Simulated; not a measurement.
# C2H4Br2F2, r2SCAN: a self-consistent calculation at fixed positions

Program: an electronic-structure code (development build), plane waves with its own PAW datasets. The cell is a known structure type with other elements put in, then strained and with its atoms displaced. It was generated, and needn't be a real material.

## Input

Lengths are in Å, energies in eV and positions fractional. Keys for the starting density, mixing and convergence are left out.

```yaml
crystal:
  lattice:
    - [6.860678, -0.044626, -0.136255]
    - [-0.02735, 4.199102, 0.079643]
    - [-1.686115, 0.101922, 4.91009]
  atoms:
    - { symbol: C, position: [0.200885, 0.872954, 0.346752] }
    - { symbol: C, position: [0.806734, 0.368962, 0.643887] }
    - { symbol: H, position: [0.148252, 0.622863, 0.298818] }
    - { symbol: H, position: [0.85297, 0.107631, 0.71273] }
    - { symbol: H, position: [0.268344, 0.899989, 0.572123] }
    - { symbol: H, position: [0.727099, 0.390671, 0.424584] }
    - { symbol: Br, position: [0.36501, 0.98831, 0.177467] }
    - { symbol: Br, position: [0.640518, 0.484569, 0.841962] }
    - { symbol: F, position: [0.011899, 0.047033, 0.265624] }
    - { symbol: F, position: [0.987935, 0.530185, 0.74277] }
kpoints:
  mp_grid: { grid: [3, 4, 4], shift: [0.5, 0.5, 0.5] }
magnetization:
  spin_polarized: false
scf:
  occupations: { method: fermi_dirac, width: 0.0139 }
  lower_state_search: "off"
hamiltonian:
  pseudopotentials: { kind: paw }
  xc: r2scan
basis:
  ecutwfc: 500
```

## Result

- Free energy: -7771.1395 eV per cell, -777.1139 eV per atom (its zero depends on the PAW datasets)
- Energy extrapolated to zero smearing: -7771.1395 eV per cell
- Valence electrons: 40
- k-points at the start of the run: 24
- Spin: not polarised

Electrons near each atom are the smooth valence density's integral over a sphere (radii in Å: C 1.06, H 0.66, Br 1.40, F 0.96). The spheres may overlap, only waves up to 11 Å⁻¹ are summed, and the values aren't ionic charges.

| Atom | Electrons |
|---|---|
| C 1 | 4.76 |
| C 2 | 4.75 |
| H 3 | 0.86 |
| H 4 | 0.81 |
| H 5 | 0.86 |
| H 6 | 0.89 |
| Br 7 | 6.54 |
| Br 8 | 6.31 |
| F 9 | 6.81 |
| F 10 | 6.87 |

Long-wave Fourier components of the smooth valence density, as its integral over the cell times exp(-iG·r), in electrons:

| h k l | d, Å | Re | Im |
|---|---|---|---|
| 1 0 0 | 6.444 | 8.88 | 0.08 |
| 0 0 1 | 4.873 | -1.67 | -0.38 |
| 1 0 -1 | 4.750 | 7.33 | 0.08 |
| 0 1 0 | 4.197 | 0.01 | -0.75 |
| 1 1 0 | 3.517 | 5.21 | -10.4 |
| 1 -1 0 | 3.516 | -5.69 | -9.20 |
| 1 0 1 | 3.370 | -13.5 | 0.58 |
| 2 0 -1 | 3.250 | 1.77 | -0.40 |
| 0 1 1 | 3.240 | 0.51 | -17.4 |
| 2 0 0 | 3.222 | 4.56 | 0.20 |
| 1 -1 -1 | 3.203 | 1.36 | 7.49 |
| 0 1 -1 | 3.123 | -1.57 | 17.1 |
| 1 1 -1 | 3.090 | -0.98 | 7.97 |
| 1 1 1 | 2.662 | -4.02 | -6.78 |

This state isn't known to be the ground state.
